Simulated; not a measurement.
# Sr2Cu3S2O2, a composed functional: a self-consistent calculation at fixed positions

Program: an electronic-structure code (development build), plane waves with its own PAW datasets. The cell is strained, with displaced atoms. It was generated, and needn't be a real material.

## Input

Lengths are in Å, energies in eV and positions fractional. Keys for the starting density, mixing and convergence are left out.

```yaml
crystal:
  lattice:
    - [0.026266, 3.949367, -0.03748]
    - [3.962917, 0.026266, -0.005409]
    - [2.00716, 2.074906, -9.312112]
  atoms:
    - { symbol: Sr, position: [0.608313, 0.575296, 0.83376] }
    - { symbol: Sr, position: [0.384353, 0.425337, 0.173573] }
    - { symbol: Cu, position: [0.00379, 0.033262, 0.998646] }
    - { symbol: S, position: [0.232203, 0.149721, 0.677378] }
    - { symbol: S, position: [0.830207, 0.803395, 0.36298] }
    - { symbol: Cu, position: [0.238544, 0.726439, 0.491134] }
    - { symbol: Cu, position: [0.78449, 0.249209, 0.509606] }
    - { symbol: O, position: [0.983731, 0.537524, 0.003632] }
    - { symbol: O, position: [0.474015, 0.011548, 0.01283] }
kpoints:
  mp_grid: { grid: [5, 5, 2], shift: [0.0, 0.5, 0.5] }
magnetization:
  spin_polarized: false
scf:
  occupations: { method: fermi_dirac, width: 0.0103 }
  lower_state_search: "off"
hamiltonian:
  pseudopotentials: { kind: paw }
  xc: { exchange: { rpbe: 0.36, slater: 0.64 }, correlation: pbe }
basis:
  ecutwfc: 420
```

## Result

- Free energy: -29457.8512 eV per cell, -3273.0946 eV per atom (its zero depends on the PAW datasets)
- Energy extrapolated to zero smearing: -29457.8499 eV per cell
- Valence electrons: 101
- k-points at the start of the run: 25
- Spin: not polarised

Electrons near each atom are the smooth valence density's integral over a sphere (radii in Å: Sr 1.40, Cu 1.40, S 1.32, O 0.95). The spheres may overlap, only waves up to 11 Å⁻¹ are summed, and the values aren't ionic charges.

| Atom | Electrons |
|---|---|
| Sr 1 | 8.16 |
| Sr 2 | 8.15 |
| Cu 3 | 19.04 |
| S 4 | 5.27 |
| S 5 | 5.41 |
| Cu 6 | 18.58 |
| Cu 7 | 18.55 |
| O 8 | 5.64 |
| O 9 | 5.65 |

Long-wave Fourier components of the smooth valence density, as its integral over the cell times exp(-iG·r), in electrons:

| h k l | d, Å | Re | Im |
|---|---|---|---|
| 0 0 1 | 9.289 | -4.00 | 0.23 |
| 0 0 2 | 4.645 | 50.2 | 0.20 |
| 0 1 1 | 3.877 | 13.5 | -1.99 |
| 1 0 1 | 3.877 | 2.63 | -1.26 |
| 0 1 0 | 3.873 | 6.06 | -2.15 |
| 1 0 0 | 3.848 | 13.6 | -1.72 |
| 1 0 2 | 3.358 | 15.9 | 2.32 |
| 0 1 2 | 3.342 | 4.07 | -2.51 |
| 0 1 -1 | 3.334 | 9.01 | -3.83 |
| 1 0 -1 | 3.301 | 8.73 | -0.33 |
| 0 0 3 | 3.096 | -9.97 | -2.25 |
| 1 1 1 | 2.816 | -9.02 | -3.38 |
| 1 -1 0 | 2.779 | -9.74 | 3.01 |
| 1 0 3 | 2.732 | 13.3 | -0.18 |

This state isn't known to be the ground state.
